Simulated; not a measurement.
# Eu2Cl4, LDA +U: a self-consistent calculation at fixed positions

Program: an electronic-structure code (development build), plane waves with its own PAW datasets. The cell is a known structure type with other elements put in, at an estimated volume. It was generated, and needn't be a real material.

## Input

Lengths are in Å, energies in eV and positions fractional. Keys for the starting density, mixing and convergence are left out.

```yaml
crystal:
  lattice:
    - [3.47884891, 3.47884891, 0.0]
    - [-3.47884891, 3.47884891, 0.0]
    - [0.0, 0.0, 6.95769783]
  atoms:
    - { symbol: Eu, position: [0.0, 0.0, 0.0], spin: 7.0 }
    - { symbol: Eu, position: [0.5, 0.5, 0.5], spin: 7.0 }
    - { symbol: Cl, position: [0.5, 0.0, 0.25] }
    - { symbol: Cl, position: [0.0, 0.5, 0.75] }
    - { symbol: Cl, position: [0.5, 0.0, 0.75] }
    - { symbol: Cl, position: [0.0, 0.5, 0.25] }
kpoints:
  mp_grid: { grid: [4, 4, 3], shift: [0.0, 0.0, 0.0] }
magnetization:
  spin_polarized: true
scf:
  occupations: { method: fermi_dirac, width: 0.011 }
hamiltonian:
  pseudopotentials: { kind: paw }
  xc: lda
  hubbard:
    projectors: all-electron-ortho-atomic
    sites: [{ species: Eu, l: f, u_eff: 3.88 }]
basis:
  ecutwfc: 420
```

## Result

- Free energy: -21321.6527 eV per cell, -3553.6088 eV per atom (its zero depends on the PAW datasets)
- Energy extrapolated to zero smearing: -21321.6527 eV per cell
- Valence electrons: 62
- k-points at the start of the run: 12
- Spin: collinear
- Total spin moment of the cell: about 14.0 μB

Electrons near each atom are the smooth valence density's integral over a sphere (radii in Å: Eu 1.40, Cl 1.28). The spheres may overlap, only waves up to 11 Å⁻¹ are summed, and the values aren't ionic charges. The spin moments are the program's own, from other spheres that don't overlap.

| Atom | Electrons | Spin moment, μB |
|---|---|---|
| Eu 1 | 14.79 | 6.89 |
| Eu 2 | 14.79 | 6.89 |
| Cl 3 | 6.21 | -0.01 |
| Cl 4 | 6.21 | -0.01 |
| Cl 5 | 6.21 | -0.01 |
| Cl 6 | 6.21 | -0.01 |

Long-wave Fourier components of the smooth valence density, as the integral over the cell of the density times exp(-iG·r), in electrons:

| h k l | d, Å | Re | Im |
|---|---|---|---|
| 1 0 1 | 4.017 | 24.0 | 0.00 |
| 1 0 -1 | 4.017 | 24.0 | 0.00 |
| 0 1 1 | 4.017 | 24.0 | 0.00 |
| 0 1 -1 | 4.017 | 24.0 | 0.00 |
| 0 0 2 | 3.479 | 4.98 | 0.00 |
| 1 -1 0 | 3.479 | 4.98 | 0.00 |
| 1 1 0 | 3.479 | 4.98 | 0.00 |
| 1 1 2 | 2.460 | 26.1 | 0.00 |
| 1 1 -2 | 2.460 | 26.1 | 0.00 |
| 1 -1 2 | 2.460 | 26.1 | 0.00 |
| 1 -1 -2 | 2.460 | 26.1 | 0.00 |
| 2 0 0 | 2.460 | 26.1 | 0.00 |
| 0 2 0 | 2.460 | 26.1 | 0.00 |
| 1 0 3 | 2.098 | 13.1 | 0.00 |

This state isn't known to be the ground state.
